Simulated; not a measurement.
# Cd4Ni4Ge4, BLYP: a self-consistent calculation at fixed positions

Program: an electronic-structure code (development build), plane waves with its own PAW datasets. The cell is a known structure type with other elements put in, then strained and with its atoms displaced. It was generated, and needn't be a real material.

## Input

Lengths are in Å, energies in eV and positions fractional. Keys for the starting density, mixing and convergence are left out.

```yaml
crystal:
  lattice:
    - [6.768146, 0.004412, -0.077423]
    - [0.002775, 4.257784, -0.023989]
    - [-0.083025, -0.040904, 7.171427]
  atoms:
    - { symbol: Cd, position: [0.982814, 0.241652, 0.700238] }
    - { symbol: Cd, position: [0.502103, 0.733045, 0.182597] }
    - { symbol: Cd, position: [0.484273, 0.244816, 0.801497] }
    - { symbol: Cd, position: [0.9944, 0.779458, 0.307495] }
    - { symbol: Ni, position: [0.350015, 0.265072, 0.433425] }
    - { symbol: Ni, position: [0.146773, 0.755514, 0.928068] }
    - { symbol: Ni, position: [0.864049, 0.249649, 0.049173] }
    - { symbol: Ni, position: [0.647629, 0.762993, 0.548091] }
    - { symbol: Ge, position: [0.200234, 0.247751, 0.12767] }
    - { symbol: Ge, position: [0.283926, 0.762499, 0.617802] }
    - { symbol: Ge, position: [0.715312, 0.253989, 0.386512] }
    - { symbol: Ge, position: [0.77726, 0.751872, 0.876053] }
kpoints:
  mp_grid: { grid: [3, 4, 3], shift: [0.5, 0.0, 0.0] }
magnetization:
  spin_polarized: false
scf:
  occupations: { method: fermi_dirac, width: 0.0798 }
  lower_state_search: "off"
hamiltonian:
  pseudopotentials: { kind: paw }
  xc: blyp
basis:
  ecutwfc: 420
```

## Result

- Free energy: -73693.3181 eV per cell, -6141.1098 eV per atom (its zero depends on the PAW datasets)
- Energy extrapolated to zero smearing: -73693.2757 eV per cell
- Valence electrons: 208
- k-points at the start of the run: 19
- Spin: not polarised

Electrons near each atom are the smooth valence density's integral over a sphere (radii in Å: Cd 1.40, Ni 1.38, Ge 1.40). The spheres may overlap, only waves up to 11 Å⁻¹ are summed, and the values aren't ionic charges.

| Atom | Electrons |
|---|---|
| Cd 1 | 18.75 |
| Cd 2 | 18.69 |
| Cd 3 | 18.73 |
| Cd 4 | 18.73 |
| Ni 5 | 17.66 |
| Ni 6 | 17.64 |
| Ni 7 | 17.70 |
| Ni 8 | 17.68 |
| Ge 9 | 13.09 |
| Ge 10 | 13.04 |
| Ge 11 | 13.04 |
| Ge 12 | 13.05 |

Long-wave Fourier components of the smooth valence density, as its integral over the cell times exp(-iG·r), in electrons:

| h k l | d, Å | Re | Im |
|---|---|---|---|
| 0 0 1 | 7.170 | -0.16 | 1.42 |
| 1 0 0 | 6.767 | 1.86 | 0.59 |
| 1 0 -1 | 4.979 | 21.2 | -1.75 |
| 1 0 1 | 4.866 | 20.8 | -0.88 |
| 0 1 0 | 4.258 | 3.90 | -0.35 |
| 0 1 -1 | 3.679 | -6.74 | -2.22 |
| 0 1 1 | 3.643 | 4.03 | 1.68 |
| 1 1 0 | 3.605 | 3.82 | -1.82 |
| 1 -1 0 | 3.602 | 6.23 | 3.27 |
| 0 0 2 | 3.585 | 0.20 | 4.50 |
| 2 0 0 | 3.383 | 6.06 | 4.21 |
| 1 1 -1 | 3.250 | 12.4 | -4.84 |
| 1 -1 -1 | 3.222 | -14.1 | 9.95 |
| 1 -1 1 | 3.215 | -10.9 | -5.85 |

This state isn't known to be the ground state.
